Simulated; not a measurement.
# CdHg, a composed functional: a self-consistent calculation at fixed positions

Program: an electronic-structure code (development build), plane waves with its own PAW datasets. The cell is a known structure type with other elements put in, at an estimated volume. It was generated, and needn't be a real material.

## Input

Lengths are in Å, energies in eV and positions fractional. Keys for the starting density, mixing and convergence are left out.

```yaml
crystal:
  lattice:
    - [5.542343, 0.0, 0.0]
    - [0.0, 2.87969, 0.0]
    - [0.0, 0.0, 3.024711]
  atoms:
    - { symbol: Cd, position: [0.0, 0.0, 0.0] }
    - { symbol: Hg, position: [0.5, 0.0, 0.25] }
kpoints:
  mp_grid: { grid: [3, 6, 6], shift: [0.0, 0.0, 0.5] }
magnetization:
  spin_polarized: false
scf:
  occupations: { method: cold, width: 0.0118 }
  lower_state_search: "off"
hamiltonian:
  pseudopotentials: { kind: paw }
  xc: { exchange: b88, correlation: none }
basis:
  ecutwfc: 420
```

## Result

- Free energy: -21924.5970 eV per cell, -10962.2985 eV per atom (its zero depends on the PAW datasets)
- Energy extrapolated to zero smearing: -21924.5969 eV per cell
- Valence electrons: 40
- k-points at the start of the run: 24
- Spin: not polarised

Electrons near each atom are the smooth valence density's integral over a sphere (radii in Å: Cd 1.40, Hg 1.40). The spheres may overlap, only waves up to 11 Å⁻¹ are summed, and the values aren't ionic charges.

| Atom | Electrons |
|---|---|
| Cd 1 | 18.77 |
| Hg 2 | 18.63 |

Long-wave Fourier components of the smooth valence density, as its integral over the cell times exp(-iG·r), in electrons:

| h k l | d, Å | Re | Im |
|---|---|---|---|
| 1 0 0 | 5.542 | 0.33 | 0.00 |
| 0 0 1 | 3.025 | 13.5 | -12.6 |
| 0 1 0 | 2.880 | 25.1 | 0.00 |
| 2 0 0 | 2.771 | 24.3 | 0.00 |
| 1 0 1 | 2.655 | 12.3 | 11.2 |
| 1 0 -1 | 2.655 | 12.3 | -11.2 |
| 1 1 0 | 2.555 | 1.17 | 0.00 |
| 1 -1 0 | 2.555 | 1.17 | 0.00 |
| 0 1 1 | 2.086 | 9.71 | -8.27 |
| 0 1 -1 | 2.086 | 9.71 | 8.27 |
| 2 0 1 | 2.043 | 9.47 | -8.00 |
| 2 0 -1 | 2.043 | 9.47 | 8.00 |
| 2 1 0 | 1.997 | 16.9 | 0.00 |
| 2 -1 0 | 1.997 | 16.9 | 0.00 |

This state isn't known to be the ground state.
